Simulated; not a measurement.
# N8Be4Si4, a composed functional: a self-consistent calculation at fixed positions

Program: an electronic-structure code (development build), plane waves with its own PAW datasets. The cell is a slab in vacuum. It was generated, and needn't be a real material.

## Input

Lengths are in Å, energies in eV and positions fractional. Keys for the starting density, mixing and convergence are left out.

```yaml
crystal:
  lattice:
    - [4.750885, 0.0, 0.0]
    - [-0.204974, -5.824748, 0.0]
    - [0.0, 0.0, 13.73602]
  atoms:
    - { symbol: "N", position: [0.377168, 0.121777, 0.31926] }
    - { symbol: "N", position: [0.901356, 0.903861, 0.252129] }
    - { symbol: "N", position: [0.890294, 0.640664, 0.064551] }
    - { symbol: "N", position: [0.387568, 0.385729, 0.126078] }
    - { symbol: Be, position: [0.014721, 0.634116, 0.307218] }
    - { symbol: Be, position: [0.512721, 0.370679, 0.244054] }
    - { symbol: Be, position: [0.512247, 0.124082, 0.061522] }
    - { symbol: Be, position: [0.99876, 0.905137, 0.124634] }
    - { symbol: "N", position: [0.375784, 0.61782, 0.304839] }
    - { symbol: "N", position: [0.872753, 0.394467, 0.250423] }
    - { symbol: "N", position: [0.864714, 0.11744, 0.061839] }
    - { symbol: "N", position: [0.349851, 0.89707, 0.125544] }
    - { symbol: Si, position: [0.001102, 0.13239, 0.313492] }
    - { symbol: Si, position: [0.519503, 0.900153, 0.248037] }
    - { symbol: Si, position: [0.505779, 0.609387, 0.062372] }
    - { symbol: Si, position: [0.025929, 0.362575, 0.129578] }
kpoints:
  mp_grid: { grid: [4, 3, 1], shift: [0.5, 0.5, 0.0] }
magnetization:
  spin_polarized: false
scf:
  occupations: { method: fermi_dirac, width: 0.0209 }
  lower_state_search: "off"
hamiltonian:
  pseudopotentials: { kind: paw }
  xc: { exchange: r2scan, correlation: pbe }
basis:
  ecutwfc: 500
```

## Result

- Free energy: -6016.3172 eV per cell, -376.0198 eV per atom (its zero depends on the PAW datasets)
- Energy extrapolated to zero smearing: -6016.3167 eV per cell
- Valence electrons: 64
- k-points at the start of the run: 6
- Spin: not polarised

Electrons near each atom are the smooth valence density's integral over a sphere (radii in Å: N 1.02, Be 1.31, Si 1.40). The spheres may overlap, only waves up to 11 Å⁻¹ are summed, and the values aren't ionic charges.

| Atom | Electrons |
|---|---|
| N 1 | 5.07 |
| N 2 | 5.30 |
| N 3 | 4.91 |
| N 4 | 5.37 |
| Be 5 | 2.72 |
| Be 6 | 3.22 |
| Be 7 | 2.74 |
| Be 8 | 3.59 |
| N 9 | 4.91 |
| N 10 | 5.18 |
| N 11 | 5.05 |
| N 12 | 5.08 |
| Si 13 | 4.73 |
| Si 14 | 4.74 |
| Si 15 | 4.32 |
| Si 16 | 4.82 |

Long-wave Fourier components of the smooth valence density, as its integral over the cell times exp(-iG·r), in electrons:

| h k l | d, Å | Re | Im |
|---|---|---|---|
| 0 0 1 | 13.736 | 19.3 | -46.7 |
| 0 0 2 | 6.868 | -14.3 | -14.2 |
| 0 1 0 | 5.825 | 1.19 | -0.92 |
| 0 1 1 | 5.362 | -2.14 | -0.61 |
| 0 1 -1 | 5.362 | -0.22 | 1.92 |
| 1 0 0 | 4.748 | 0.69 | -0.73 |
| 0 0 3 | 4.579 | 6.79 | -2.69 |
| 1 0 1 | 4.487 | 0.42 | 4.17 |
| 1 0 -1 | 4.487 | 5.00 | 3.31 |
| 0 1 2 | 4.442 | -0.57 | 1.98 |
| 0 1 -2 | 4.442 | -1.44 | -0.81 |
| 1 0 2 | 3.905 | 3.41 | 1.10 |
| 1 0 -2 | 3.905 | -0.90 | 4.81 |
| 1 -1 0 | 3.745 | 0.55 | 0.74 |

This state isn't known to be the ground state.
